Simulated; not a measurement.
# Zn2B2O8Ag4, r2SCAN: a self-consistent calculation at fixed positions

Program: an electronic-structure code (development build), plane waves with its own PAW datasets. The cell is a known structure type with other elements put in, at an estimated volume. It was generated, and needn't be a real material.

## Input

Lengths are in Å, energies in eV and positions fractional. Keys for the starting density, mixing and convergence are left out.

```yaml
crystal:
  lattice:
    - [6.737965, 0.0, 0.0]
    - [0.0, 5.311273, 0.0]
    - [0.040032, 0.0, 5.23691]
  atoms:
    - { symbol: Zn, position: [0.0, 0.192, 0.001] }
    - { symbol: Zn, position: [0.5, 0.808, 0.501] }
    - { symbol: B, position: [0.252, 0.698, 0.022] }
    - { symbol: B, position: [0.752, 0.302, 0.522] }
    - { symbol: O, position: [0.712, 0.587, 0.429] }
    - { symbol: O, position: [0.212, 0.413, 0.929] }
    - { symbol: Ag, position: [0.5, 0.198, 0.001] }
    - { symbol: Ag, position: [0.0, 0.802, 0.501] }
    - { symbol: O, position: [0.299, 0.705, 0.303] }
    - { symbol: O, position: [0.799, 0.295, 0.803] }
    - { symbol: Ag, position: [0.75, 0.7, 0.0] }
    - { symbol: Ag, position: [0.25, 0.3, 0.5] }
    - { symbol: O, position: [0.95, 0.212, 0.352] }
    - { symbol: O, position: [0.45, 0.788, 0.852] }
    - { symbol: O, position: [0.566, 0.15, 0.44] }
    - { symbol: O, position: [0.066, 0.85, 0.94] }
kpoints:
  mp_grid: { grid: [3, 4, 4], shift: [0.0, 0.5, 0.5] }
magnetization:
  spin_polarized: false
scf:
  occupations: { method: cold, width: 0.0797 }
  lower_state_search: "off"
hamiltonian:
  pseudopotentials: { kind: paw }
  xc: r2scan
basis:
  ecutwfc: 500
```

## Result

- Free energy: -41925.1135 eV per cell, -2620.3196 eV per atom (its zero depends on the PAW datasets)
- Energy extrapolated to zero smearing: -41925.1121 eV per cell
- Valence electrons: 154
- k-points at the start of the run: 12
- Spin: not polarised

Electrons near each atom are the smooth valence density's integral over a sphere (radii in Å: Zn 1.40, B 1.15, O 0.95, Ag 1.40). The spheres may overlap, only waves up to 11 Å⁻¹ are summed, and the values aren't ionic charges.

| Atom | Electrons |
|---|---|
| Zn 1 | 12.56 |
| Zn 2 | 12.56 |
| B 3 | 3.82 |
| B 4 | 3.82 |
| O 5 | 5.72 |
| O 6 | 5.72 |
| Ag 7 | 17.92 |
| Ag 8 | 17.92 |
| O 9 | 5.83 |
| O 10 | 5.83 |
| Ag 11 | 17.95 |
| Ag 12 | 17.95 |
| O 13 | 5.71 |
| O 14 | 5.71 |
| O 15 | 5.75 |
| O 16 | 5.75 |

Long-wave Fourier components of the smooth valence density, as its integral over the cell times exp(-iG·r), in electrons:

| h k l | d, Å | Re | Im |
|---|---|---|---|
| 0 1 0 | 5.311 | 3.00 | 0.00 |
| 1 1 0 | 4.171 | -14.7 | 4.30 |
| 1 -1 0 | 4.171 | 14.7 | -4.30 |
| 1 0 1 | 4.150 | -6.11 | 14.8 |
| 1 0 -1 | 4.120 | -3.34 | 15.3 |
| 0 1 1 | 3.729 | 0.70 | -8.89 |
| 0 1 -1 | 3.729 | -0.70 | -8.89 |
| 2 0 0 | 3.369 | 13.0 | -0.24 |
| 1 1 1 | 3.270 | -0.38 | -5.13 |
| 1 -1 1 | 3.270 | -0.38 | -5.13 |
| 1 1 -1 | 3.255 | -1.35 | -2.26 |
| 1 -1 -1 | 3.255 | -1.35 | -2.26 |
| 2 1 0 | 2.845 | 35.5 | -0.57 |
| 2 -1 0 | 2.845 | 35.5 | -0.57 |

This state isn't known to be the ground state.
